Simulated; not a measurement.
# Cu2Er, ωPBEh: a self-consistent calculation at fixed positions

Program: an electronic-structure code (development build), plane waves with its own PAW datasets. The cell is a known structure type with other elements put in, at an estimated volume. It was generated, and needn't be a real material.

## Input

Lengths are in Å, energies in eV and positions fractional. Keys for the starting density, mixing and convergence are left out.

```yaml
crystal:
  lattice:
    - [4.00137861, 0.0, 0.0]
    - [-2.0006898, 3.46529829, 0.0]
    - [0.0, 0.0, 3.78380988]
  atoms:
    - { symbol: Cu, position: [0.3333, 0.6667, 0.5], spin: 1.0 }
    - { symbol: Cu, position: [0.6666, 0.3333, 0.5], spin: 1.0 }
    - { symbol: Er, position: [0.0, 0.0, 0.0], spin: 3.0 }
kpoints:
  mp_grid: { grid: [5, 5, 5], shift: [0, 0, 0] }
magnetization:
  spin_polarized: true
scf:
  occupations: { method: fermi_dirac, width: 0.0118 }
hamiltonian:
  pseudopotentials: { kind: paw }
  xc: wpbeh
basis:
  ecutwfc: 420
```

## Result

- Free energy: -25328.7069 eV per cell, -8442.9023 eV per atom (its zero depends on the PAW datasets)
- Energy extrapolated to zero smearing: -25328.7067 eV per cell
- Valence electrons: 60
- k-points at the start of the run: 27
- Spin: collinear
- Total spin moment of the cell: about 3.0 μB

Electrons near each atom are the smooth valence density's integral over a sphere (radii in Å: Cu 1.40, Er 1.40). The spheres may overlap, only waves up to 11 Å⁻¹ are summed, and the values aren't ionic charges. The spin moments are the program's own, from other spheres that don't overlap.

| Atom | Electrons | Spin moment, μB |
|---|---|---|
| Cu 1 | 18.80 | -0.01 |
| Cu 2 | 18.80 | -0.01 |
| Er 3 | 19.74 | 3.02 |

Long-wave Fourier components of the smooth valence density, as the integral over the cell of the density times exp(-iG·r), in electrons:

| h k l | d, Å | Re | Im |
|---|---|---|---|
| 0 0 1 | 3.784 | -15.7 | 0.00 |
| 0 1 0 | 3.465 | 0.11 | 0.00 |
| 1 0 0 | 3.465 | 0.10 | 0.00 |
| 1 -1 0 | 3.465 | 0.10 | 0.00 |
| 0 1 1 | 2.555 | 26.2 | 0.00 |
| 0 1 -1 | 2.555 | 26.2 | 0.00 |
| 1 0 1 | 2.555 | 26.2 | 0.00 |
| 1 0 -1 | 2.555 | 26.2 | 0.00 |
| 1 -1 1 | 2.555 | 26.2 | 0.00 |
| 1 -1 -1 | 2.555 | 26.2 | 0.00 |
| 1 1 0 | 2.001 | 32.9 | 0.01 |
| 1 -2 0 | 2.001 | 32.9 | 0.01 |
| 2 -1 0 | 2.001 | 32.9 | 0.01 |
| 0 0 2 | 1.892 | 31.2 | 0.00 |

This state isn't known to be the ground state. A hybrid can settle in a wrong state on a partly filled d or f shell, so these values are doubtful.
